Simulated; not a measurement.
# Te8H4, PBE with spin-orbit coupling: a self-consistent calculation at fixed positions

Program: an electronic-structure code (development build), plane waves with its own PAW datasets. The cell is a known structure type with other elements put in, then strained and with its atoms displaced. It was generated, and needn't be a real material.

## Input

Lengths are in Å, energies in eV and positions fractional. Keys for the starting density, mixing and convergence are left out.

```yaml
crystal:
  lattice:
    - [6.192789, 0.089152, -0.136601]
    - [0.048858, 3.304391, 0.019062]
    - [-1.224666, 0.062649, 13.796291]
  atoms:
    - { symbol: Te, position: [0.575487, 0.744635, 0.343387] }
    - { symbol: Te, position: [0.44079, 0.288974, 0.642398] }
    - { symbol: Te, position: [0.594625, 0.223945, 0.100891] }
    - { symbol: Te, position: [0.405275, 0.75404, 0.898105] }
    - { symbol: Te, position: [0.097976, 0.748363, 0.14704] }
    - { symbol: Te, position: [0.91096, 0.275147, 0.851714] }
    - { symbol: H, position: [0.309815, 0.729555, 0.511107] }
    - { symbol: H, position: [0.720511, 0.211427, 0.491812] }
    - { symbol: Te, position: [0.073687, 0.233699, 0.392564] }
    - { symbol: Te, position: [0.955643, 0.743795, 0.597086] }
    - { symbol: H, position: [0.163933, 0.265111, 0.995822] }
    - { symbol: H, position: [0.817771, 0.770818, 0.99047] }
kpoints:
  mp_grid: { grid: [3, 5, 2], shift: [0.0, 0.0, 0.5] }
magnetization:
  noncollinear: true
  spin_orbit: true
scf:
  occupations: { method: gaussian, width: 0.2531 }
hamiltonian:
  pseudopotentials: { kind: paw_fr }
  xc: pbe
total_charge: -2
basis:
  ecutwfc: 420
```

## Result

- Free energy: -55899.1085 eV per cell, -4658.2590 eV per atom (its zero depends on the PAW datasets)
- Energy extrapolated to zero smearing: -55898.9649 eV per cell
- Valence electrons: 134
- k-points at the start of the run: 15
- Spin: spinor wavefunctions, with every site's spin moment under 0.01 μB

Electrons near each atom are the smooth valence density's integral over a sphere (radii in Å: Te 1.40, H 0.66). The spheres may overlap, only waves up to 11 Å⁻¹ are summed, and the values aren't ionic charges.

| Atom | Electrons |
|---|---|
| Te 1 | 13.97 |
| Te 2 | 13.98 |
| Te 3 | 13.97 |
| Te 4 | 13.98 |
| Te 5 | 13.96 |
| Te 6 | 13.96 |
| H 7 | 0.50 |
| H 8 | 0.49 |
| Te 9 | 13.98 |
| Te 10 | 13.98 |
| H 11 | 0.49 |
| H 12 | 0.49 |

Long-wave Fourier components of the smooth valence density, as its integral over the cell times exp(-iG·r), in electrons:

| h k l | d, Å | Re | Im |
|---|---|---|---|
| 0 0 1 | 13.765 | 0.42 | -1.38 |
| 0 0 2 | 6.883 | 3.38 | -0.13 |
| 1 0 0 | 6.154 | 0.91 | -1.63 |
| 1 0 -1 | 5.865 | -8.93 | 0.48 |
| 1 0 1 | 5.400 | -8.33 | 1.30 |
| 1 0 -2 | 4.863 | 3.03 | -2.17 |
| 0 0 3 | 4.588 | 0.45 | 3.87 |
| 1 0 2 | 4.355 | 0.61 | 0.09 |
| 1 0 -3 | 3.890 | -25.3 | 1.83 |
| 1 0 3 | 3.498 | -18.1 | -0.76 |
| 0 0 4 | 3.441 | -66.1 | -5.59 |
| 0 1 0 | 3.303 | -1.85 | 0.64 |
| 0 1 1 | 3.221 | 9.55 | -4.14 |
| 0 1 -1 | 3.203 | -6.17 | 4.75 |

This state isn't known to be the ground state.
